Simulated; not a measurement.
# Br8Pa2, r2SCAN: a self-consistent calculation at fixed positions

Program: an electronic-structure code (development build), plane waves with its own PAW datasets. The cell is a known structure type with other elements put in, then strained and with its atoms displaced. It was generated, and needn't be a real material.

## Input

Lengths are in Å, energies in eV and positions fractional. Keys for the starting density, mixing and convergence are left out.

```yaml
crystal:
  lattice:
    - [-4.343372, 4.356878, 3.946519]
    - [4.259123, -4.320937, 3.811934]
    - [4.416199, 4.393765, -3.906274]
  atoms:
    - { symbol: Br, position: [0.351705, 0.794755, 0.555598] }
    - { symbol: Br, position: [0.791075, 0.729638, 0.448569] }
    - { symbol: Br, position: [0.738301, 0.796443, 0.937085] }
    - { symbol: Br, position: [0.789449, 0.355611, 0.048642] }
    - { symbol: Br, position: [0.654596, 0.211603, 0.449777] }
    - { symbol: Br, position: [0.207521, 0.654991, 0.94878] }
    - { symbol: Br, position: [0.258964, 0.206591, 0.056546] }
    - { symbol: Br, position: [0.202751, 0.253447, 0.554798] }
    - { symbol: Pa, position: [0.124336, 0.883772, 0.237365] }
    - { symbol: Pa, position: [0.877013, 0.118377, 0.73931] }
kpoints:
  mp_grid: { grid: [3, 3, 3], shift: [0.0, 0.0, 0.0] }
magnetization:
  spin_polarized: false
scf:
  occupations: { method: fermi_dirac }
  lower_state_search: "off"
hamiltonian:
  pseudopotentials: { kind: paw }
  xc: r2scan
basis:
  ecutwfc: 500
```

## Result

- Free energy: -49673.7655 eV per cell, -4967.3765 eV per atom (its zero depends on the PAW datasets)
- Energy extrapolated to zero smearing: -49673.5138 eV per cell
- Valence electrons: 82
- k-points at the start of the run: 14
- Spin: not polarised

Electrons near each atom are the smooth valence density's integral over a sphere (radii in Å: Br 1.40, Pa 1.40). The spheres may overlap, only waves up to 11 Å⁻¹ are summed, and the values aren't ionic charges.

| Atom | Electrons |
|---|---|
| Br 1 | 6.15 |
| Br 2 | 6.20 |
| Br 3 | 6.20 |
| Br 4 | 6.16 |
| Br 5 | 6.19 |
| Br 6 | 6.20 |
| Br 7 | 6.20 |
| Br 8 | 6.21 |
| Pa 9 | 9.68 |
| Pa 10 | 9.67 |

Long-wave Fourier components of the smooth valence density, as its integral over the cell times exp(-iG·r), in electrons:

| h k l | d, Å | Re | Im |
|---|---|---|---|
| 0 0 1 | 6.212 | 0.01 | 0.61 |
| 1 -1 0 | 6.108 | 1.15 | -0.62 |
| 1 0 -1 | 5.846 | 12.8 | -1.23 |
| 1 0 0 | 5.832 | 12.1 | 0.17 |
| 0 1 -1 | 5.777 | -11.2 | 0.70 |
| 0 1 0 | 5.720 | 12.4 | 0.02 |
| 1 -1 1 | 4.375 | -19.3 | -1.10 |
| 1 -1 -1 | 4.336 | 18.9 | -1.06 |
| 1 1 -1 | 3.878 | 0.74 | 0.61 |
| 1 0 -2 | 3.515 | 0.01 | 1.41 |
| 0 1 -2 | 3.510 | -1.31 | 1.37 |
| 1 0 1 | 3.506 | -1.01 | -0.81 |
| 2 -1 0 | 3.495 | 0.50 | -0.20 |
| 2 -1 -1 | 3.489 | 1.23 | -0.53 |

This state isn't known to be the ground state.
